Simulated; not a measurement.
# CdGeAu, r2SCAN: a self-consistent calculation at fixed positions

Program: an electronic-structure code (development build), plane waves with its own PAW datasets. The cell is a known structure type with other elements put in, then strained and with its atoms displaced. It was generated, and needn't be a real material.

## Input

Lengths are in Å, energies in eV and positions fractional. Keys for the starting density, mixing and convergence are left out.

```yaml
crystal:
  lattice:
    - [0.069466, 2.857094, 2.882407]
    - [3.018394, -0.06898, 3.020853]
    - [2.962553, 2.939698, -0.013139]
  atoms:
    - { symbol: Cd, position: [0.432394, 0.549172, 0.487562] }
    - { symbol: Ge, position: [0.992039, 0.979781, 0.041337] }
    - { symbol: Au, position: [0.278605, 0.164982, 0.300117] }
kpoints:
  mp_grid: { grid: [6, 5, 5], shift: [0.0, 0.5, 0.0] }
magnetization:
  spin_polarized: false
scf:
  occupations: { method: gaussian, width: 0.0222 }
  lower_state_search: "off"
hamiltonian:
  pseudopotentials: { kind: paw }
  xc: r2scan
basis:
  ecutwfc: 500
```

## Result

- Free energy: -25731.9202 eV per cell, -8577.3067 eV per atom (its zero depends on the PAW datasets)
- Energy extrapolated to zero smearing: -25731.9201 eV per cell
- Valence electrons: 53
- k-points at the start of the run: 76
- Spin: not polarised

Electrons near each atom are the smooth valence density's integral over a sphere (radii in Å: Cd 1.40, Ge 1.40, Au 1.40). The spheres may overlap, only waves up to 11 Å⁻¹ are summed, and the values aren't ionic charges.

| Atom | Electrons |
|---|---|
| Cd 1 | 19.42 |
| Ge 2 | 13.34 |
| Au 3 | 18.61 |

Long-wave Fourier components of the smooth valence density, as its integral over the cell times exp(-iG·r), in electrons:

| h k l | d, Å | Re | Im |
|---|---|---|---|
| 0 1 0 | 3.505 | 3.11 | -5.53 |
| 0 0 1 | 3.419 | -8.53 | -16.2 |
| 1 1 1 | 3.398 | -4.45 | 9.28 |
| 1 0 0 | 3.293 | -5.12 | -17.8 |
| 0 1 1 | 2.954 | 11.2 | -6.84 |
| 1 1 0 | 2.953 | 11.8 | -0.79 |
| 1 0 1 | 2.930 | 10.8 | 9.86 |
| 0 1 -1 | 2.136 | 21.5 | 4.97 |
| 1 2 1 | 2.134 | 24.1 | 3.43 |
| 1 1 2 | 2.087 | 23.7 | -1.95 |
| 1 -1 0 | 2.074 | 20.2 | 1.00 |
| 1 0 -1 | 2.045 | 23.2 | 6.46 |
| 2 1 1 | 2.028 | 22.1 | 4.21 |
| 1 2 0 | 1.826 | -6.19 | 7.31 |

This state isn't known to be the ground state.
